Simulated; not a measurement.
# CrS2LiZn3B2Sr, a composed functional: a self-consistent calculation at fixed positions

Program: an electronic-structure code (development build), plane waves with its own PAW datasets. The cell is a stack of two films. It was generated, and needn't be a real material.

## Input

Lengths are in Å, energies in eV and positions fractional. Keys for the starting density, mixing and convergence are left out.

```yaml
crystal:
  lattice:
    - [6.11345, -0.193608, -0.112794]
    - [0.109395, -3.380564, -0.036499]
    - [-0.15789, 0.090422, 8.345956]
  atoms:
    - { symbol: Cr, position: [0.122429, 0.475544, 0.060303] }
    - { symbol: S, position: [0.347374, 0.439517, 0.341845] }
    - { symbol: S, position: [0.878623, 0.024253, 0.223727] }
    - { symbol: Li, position: [0.600662, 0.583894, 0.072233] }
    - { symbol: Zn, position: [0.891835, 0.490808, 0.525357] }
    - { symbol: Zn, position: [0.690664, 0.526417, 0.798593] }
    - { symbol: Zn, position: [0.157438, 0.536409, 0.812389] }
    - { symbol: B, position: [0.412998, 0.044502, 0.876844] }
    - { symbol: B, position: [0.8896, 0.997304, 0.726952] }
    - { symbol: Sr, position: [0.399557, 0.009101, 0.549722] }
kpoints:
  mp_grid: { grid: [3, 5, 2], shift: [0.0, 0.0, 0.0] }
magnetization:
  spin_polarized: false
scf:
  occupations: { method: gaussian, width: 0.0212 }
  lower_state_search: "off"
hamiltonian:
  pseudopotentials: { kind: paw }
  xc: { exchange: { slater: 0.44, rpbe: 0.56 }, correlation: lyp }
basis:
  ecutwfc: 420
```

## Result

- Free energy: -18924.1484 eV per cell, -1892.4148 eV per atom (its zero depends on the PAW datasets)
- Energy extrapolated to zero smearing: -18924.1468 eV per cell
- Valence electrons: 81
- k-points at the start of the run: 16
- Spin: not polarised

Electrons near each atom are the smooth valence density's integral over a sphere (radii in Å: Cr 1.40, S 1.32, Li 1.40, Zn 1.40, B 1.15, Sr 1.40). The spheres may overlap, only waves up to 11 Å⁻¹ are summed, and the values aren't ionic charges.

| Atom | Electrons |
|---|---|
| Cr 1 | 13.10 |
| S 2 | 5.46 |
| S 3 | 5.12 |
| Li 4 | 2.71 |
| Zn 5 | 11.08 |
| Zn 6 | 11.48 |
| Zn 7 | 11.71 |
| B 8 | 2.37 |
| B 9 | 2.52 |
| Sr 10 | 8.47 |

Long-wave Fourier components of the smooth valence density, as its integral over the cell times exp(-iG·r), in electrons:

| h k l | d, Å | Re | Im |
|---|---|---|---|
| 0 0 1 | 8.340 | 2.32 | 14.4 |
| 1 0 0 | 6.101 | 11.3 | -4.47 |
| 1 0 -1 | 5.012 | 9.24 | -5.84 |
| 1 0 1 | 4.841 | 1.07 | -9.33 |
| 0 0 2 | 4.170 | 1.65 | 0.20 |
| 1 0 -2 | 3.503 | 2.85 | 0.73 |
| 1 0 2 | 3.386 | 4.90 | -11.1 |
| 0 1 0 | 3.375 | -29.4 | 0.06 |
| 0 1 -1 | 3.150 | -5.32 | 11.3 |
| 0 1 1 | 3.107 | -13.6 | -8.01 |
| 2 0 0 | 3.050 | -5.48 | -4.03 |
| 1 1 0 | 3.036 | -15.9 | -0.13 |
| 2 0 -1 | 2.899 | -12.5 | -19.7 |
| 1 1 -1 | 2.886 | -4.46 | 13.4 |

This state isn't known to be the ground state.
